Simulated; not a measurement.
# LaCoC3, PBE +U with spin-orbit coupling: a self-consistent calculation at fixed positions

Program: an electronic-structure code (development build), plane waves with its own PAW datasets. The cell is a known structure type with other elements put in, at an estimated volume. It was generated, and needn't be a real material.

## Input

Lengths are in Å, energies in eV and positions fractional. Keys for the starting density, mixing and convergence are left out.

```yaml
crystal:
  lattice:
    - [3.83074237, 0.0, 0.0]
    - [0.0, 3.83074237, 0.0]
    - [0.0, 0.0, 3.83074237]
  atoms:
    - { symbol: La, position: [0.0, 0.0, 0.0] }
    - { symbol: Co, position: [0.5, 0.5, 0.5], spin: 3, spin_axis: [-0.65955, -0.75063, -0.0392] }
    - { symbol: C, position: [0.5, 0.5, 0.0] }
    - { symbol: C, position: [0.0, 0.5, 0.5] }
    - { symbol: C, position: [0.5, 0.0, 0.5] }
kpoints:
  mp_grid: { grid: [5, 5, 5], shift: [0.5, 0.5, 0.5] }
magnetization:
  noncollinear: true
  spin_orbit: true
scf:
  occupations: { method: fermi_dirac }
hamiltonian:
  pseudopotentials: { kind: paw_fr }
  xc: pbe
  hubbard:
    projectors: all-electron-ortho-atomic
    sites: [{ species: Co, l: d, u_eff: 1.81 }]
basis:
  ecutwfc: 420
```

## Result

- Free energy: -12127.4501 eV per cell, -2425.4900 eV per atom (its zero depends on the PAW datasets)
- Energy extrapolated to zero smearing: -12127.3757 eV per cell
- Valence electrons: 40
- k-points at the start of the run: 63
- Spin: spinor wavefunctions
- Total spin moment of the cell: about (-2.1, -2.4, -0.1) μB

Electrons near each atom are the smooth valence density's integral over a sphere (radii in Å: La 1.40, Co 1.39, C 1.06). The spheres may overlap, only waves up to 11 Å⁻¹ are summed, and the values aren't ionic charges. The spin moments are the program's own, under a smooth weight round each atom that overlaps its neighbours', so an atom can show some of a neighbour's spin and they needn't add up to the total.

| Atom | Electrons | Spin moment (x, y, z), μB |
|---|---|---|
| La 1 | 8.43 | -0.12, -0.14, -0.01 |
| Co 2 | 18.20 | -0.97, -1.10, -0.06 |
| C 3 | 3.64 | -0.36, -0.41, -0.02 |
| C 4 | 3.64 | -0.36, -0.41, -0.02 |
| C 5 | 3.64 | -0.36, -0.41, -0.02 |

Eigenvalues of the Hubbard occupation matrices (spin and orbital together):

- Co 2 3d: 0.57 0.57 0.63 0.64 0.65 0.76 0.76 0.97 0.97 0.97

Long-wave Fourier components of the smooth valence density, as its integral over the cell times exp(-iG·r), in electrons:

| h k l | d, Å | Re | Im |
|---|---|---|---|
| 0 0 1 | 3.831 | -11.0 | 0.00 |
| 0 1 0 | 3.831 | -11.0 | 0.00 |
| 1 0 0 | 3.831 | -11.0 | 0.00 |
| 0 1 1 | 2.709 | 13.1 | 0.00 |
| 0 1 -1 | 2.709 | 13.1 | 0.00 |
| 1 0 1 | 2.709 | 13.1 | 0.00 |
| 1 0 -1 | 2.709 | 13.1 | 0.00 |
| 1 1 0 | 2.709 | 13.1 | 0.00 |
| 1 -1 0 | 2.709 | 13.1 | 0.00 |
| 1 1 1 | 2.212 | -3.99 | 0.00 |
| 1 1 -1 | 2.212 | -3.99 | 0.00 |
| 1 -1 1 | 2.212 | -3.99 | 0.00 |
| 1 -1 -1 | 2.212 | -3.99 | 0.00 |
| 0 0 2 | 1.915 | 13.4 | 0.00 |

This state isn't known to be the ground state.
